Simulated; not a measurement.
# Sc2Al2O2C2, r2SCAN: a self-consistent calculation at fixed positions

Program: an electronic-structure code (development build), plane waves with its own PAW datasets. The cell is strained, with displaced atoms. It was generated, and needn't be a real material.

## Input

Lengths are in Å, energies in eV and positions fractional. Keys for the starting density, mixing and convergence are left out.

```yaml
crystal:
  lattice:
    - [1.702008, 2.993266, -0.086763]
    - [-1.672315, 2.976123, -0.002289]
    - [-0.27003, -2.148125, 9.916782]
  atoms:
    - { symbol: Sc, position: [0.965938, 0.043596, 0.999404] }
    - { symbol: Sc, position: [0.483965, 0.490386, 0.509228] }
    - { symbol: Al, position: [0.791086, 0.73094, 0.221277] }
    - { symbol: Al, position: [0.273202, 0.277228, 0.784542] }
    - { symbol: O, position: [0.228425, 0.176923, 0.608015] }
    - { symbol: O, position: [0.833322, 0.804734, 0.409661] }
    - { symbol: C, position: [0.631729, 0.632274, 0.851328] }
    - { symbol: C, position: [0.379768, 0.366279, 0.148146] }
kpoints:
  mp_grid: { grid: [6, 6, 2], shift: [0.5, 0.5, 0.5] }
magnetization:
  spin_polarized: false
scf:
  occupations: { method: fermi_dirac }
  lower_state_search: "off"
hamiltonian:
  pseudopotentials: { kind: paw }
  xc: r2scan
basis:
  ecutwfc: 500
```

## Result

- Free energy: -7011.7647 eV per cell, -876.4706 eV per atom (its zero depends on the PAW datasets)
- Energy extrapolated to zero smearing: -7011.7645 eV per cell
- Valence electrons: 48
- k-points at the start of the run: 36
- Spin: not polarised

Electrons near each atom are the smooth valence density's integral over a sphere (radii in Å: Sc 1.40, Al 1.40, O 0.95, C 1.06). The spheres may overlap, only waves up to 11 Å⁻¹ are summed, and the values aren't ionic charges.

| Atom | Electrons |
|---|---|
| Sc 1 | 9.69 |
| Sc 2 | 9.72 |
| Al 3 | 2.84 |
| Al 4 | 3.19 |
| O 5 | 5.84 |
| O 6 | 5.80 |
| C 7 | 3.87 |
| C 8 | 3.85 |

Long-wave Fourier components of the smooth valence density, as its integral over the cell times exp(-iG·r), in electrons:

| h k l | d, Å | Re | Im |
|---|---|---|---|
| 0 0 1 | 9.874 | -3.76 | 1.15 |
| 0 0 2 | 4.937 | 15.6 | -1.22 |
| 0 0 3 | 3.291 | -3.15 | 0.80 |
| 1 1 -1 | 2.978 | -2.22 | -1.74 |
| 1 0 -1 | 2.923 | 4.77 | 3.43 |
| 0 1 0 | 2.918 | -0.08 | -1.88 |
| 1 0 0 | 2.914 | -0.63 | 0.23 |
| 1 1 0 | 2.908 | 4.43 | 1.71 |
| 0 1 -1 | 2.853 | 4.43 | -1.79 |
| 1 1 -2 | 2.797 | 11.3 | 1.13 |
| 0 1 1 | 2.747 | 9.33 | -1.59 |
| 1 0 -2 | 2.703 | 12.3 | -0.84 |
| 1 0 1 | 2.683 | 9.74 | 0.91 |
| 1 1 1 | 2.633 | 11.3 | -2.54 |

This state isn't known to be the ground state.
